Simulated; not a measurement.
# Ga4Se4Sn2Al2O2C2, a composed functional: a self-consistent calculation at fixed positions

Program: an electronic-structure code (development build), plane waves with its own PAW datasets. The cell is a stack of two films. It was generated, and needn't be a real material.

## Input

Lengths are in Å, energies in eV and positions fractional. Keys for the starting density, mixing and convergence are left out.

```yaml
crystal:
  lattice:
    - [13.606398, 0.004171, -0.009979]
    - [-0.274102, 3.594869, -0.002303]
    - [-0.005082, -0.004823, 6.898934]
  atoms:
    - { symbol: Ga, position: [0.50446, 0.679654, 0.197221] }
    - { symbol: Ga, position: [0.002327, 0.218186, 0.410457] }
    - { symbol: Ga, position: [0.670709, 0.658605, 0.217552] }
    - { symbol: Ga, position: [0.181625, 0.179324, 0.393845] }
    - { symbol: Se, position: [0.941572, 0.684598, 0.179269] }
    - { symbol: Se, position: [0.430791, 0.149269, 0.418522] }
    - { symbol: Se, position: [0.235822, 0.648325, 0.190971] }
    - { symbol: Se, position: [0.738396, 0.164034, 0.399614] }
    - { symbol: Sn, position: [0.23787, 0.432612, 0.751454] }
    - { symbol: Sn, position: [0.732902, 0.145903, 0.927615] }
    - { symbol: Al, position: [0.473081, 0.033573, 0.709188] }
    - { symbol: Al, position: [0.019519, 0.775319, 0.848412] }
    - { symbol: O, position: [0.833181, 0.713942, 0.850126] }
    - { symbol: O, position: [0.640544, 0.10944, 0.690658] }
    - { symbol: C, position: [0.085164, 0.3584, 0.939932] }
    - { symbol: C, position: [0.379358, 0.993657, 0.890208] }
kpoints:
  mp_grid: { grid: [2, 5, 3], shift: [0.5, 0.5, 0.0] }
magnetization:
  spin_polarized: false
scf:
  occupations: { method: gaussian, width: 0.0361 }
  lower_state_search: "off"
hamiltonian:
  pseudopotentials: { kind: paw }
  xc: { exchange: { b88: 0.58, rpw86: 0.42 }, correlation: lda }
basis:
  ecutwfc: 420
```

## Result

- Free energy: -52459.3370 eV per cell, -3278.7086 eV per atom (its zero depends on the PAW datasets)
- Energy extrapolated to zero smearing: -52459.3349 eV per cell
- Valence electrons: 170
- k-points at the start of the run: 15
- Spin: not polarised

Electrons near each atom are the smooth valence density's integral over a sphere (radii in Å: Ga 1.40, Se 1.40, Sn 1.40, Al 1.40, O 0.95, C 1.06). The spheres may overlap, only waves up to 11 Å⁻¹ are summed, and the values aren't ionic charges.

| Atom | Electrons |
|---|---|
| Ga 1 | 11.95 |
| Ga 2 | 11.92 |
| Ga 3 | 12.34 |
| Ga 4 | 12.21 |
| Se 5 | 15.06 |
| Se 6 | 15.28 |
| Se 7 | 15.04 |
| Se 8 | 14.98 |
| Sn 9 | 12.09 |
| Sn 10 | 12.21 |
| Al 11 | 2.69 |
| Al 12 | 2.15 |
| O 13 | 5.52 |
| O 14 | 5.55 |
| C 15 | 3.52 |
| C 16 | 3.48 |

Long-wave Fourier components of the smooth valence density, as its integral over the cell times exp(-iG·r), in electrons:

| h k l | d, Å | Re | Im |
|---|---|---|---|
| 1 0 0 | 13.567 | -0.78 | 3.00 |
| 0 0 1 | 6.899 | -6.80 | -44.3 |
| 2 0 0 | 6.784 | -21.2 | -8.07 |
| 1 0 -1 | 6.154 | 2.39 | 10.1 |
| 1 0 1 | 6.146 | 6.09 | 8.84 |
| 2 0 -1 | 4.841 | -4.89 | 16.9 |
| 2 0 1 | 4.833 | -9.81 | -11.9 |
| 3 0 0 | 4.522 | 4.83 | -2.65 |
| 3 0 -1 | 3.785 | -5.31 | 15.4 |
| 3 0 1 | 3.780 | 5.64 | 12.5 |
| 0 1 0 | 3.595 | -0.17 | -11.6 |
| 1 -1 0 | 3.542 | -6.69 | 16.1 |
| 0 0 2 | 3.450 | -23.4 | 26.0 |
| 1 1 0 | 3.412 | -13.1 | 12.4 |

This state isn't known to be the ground state.
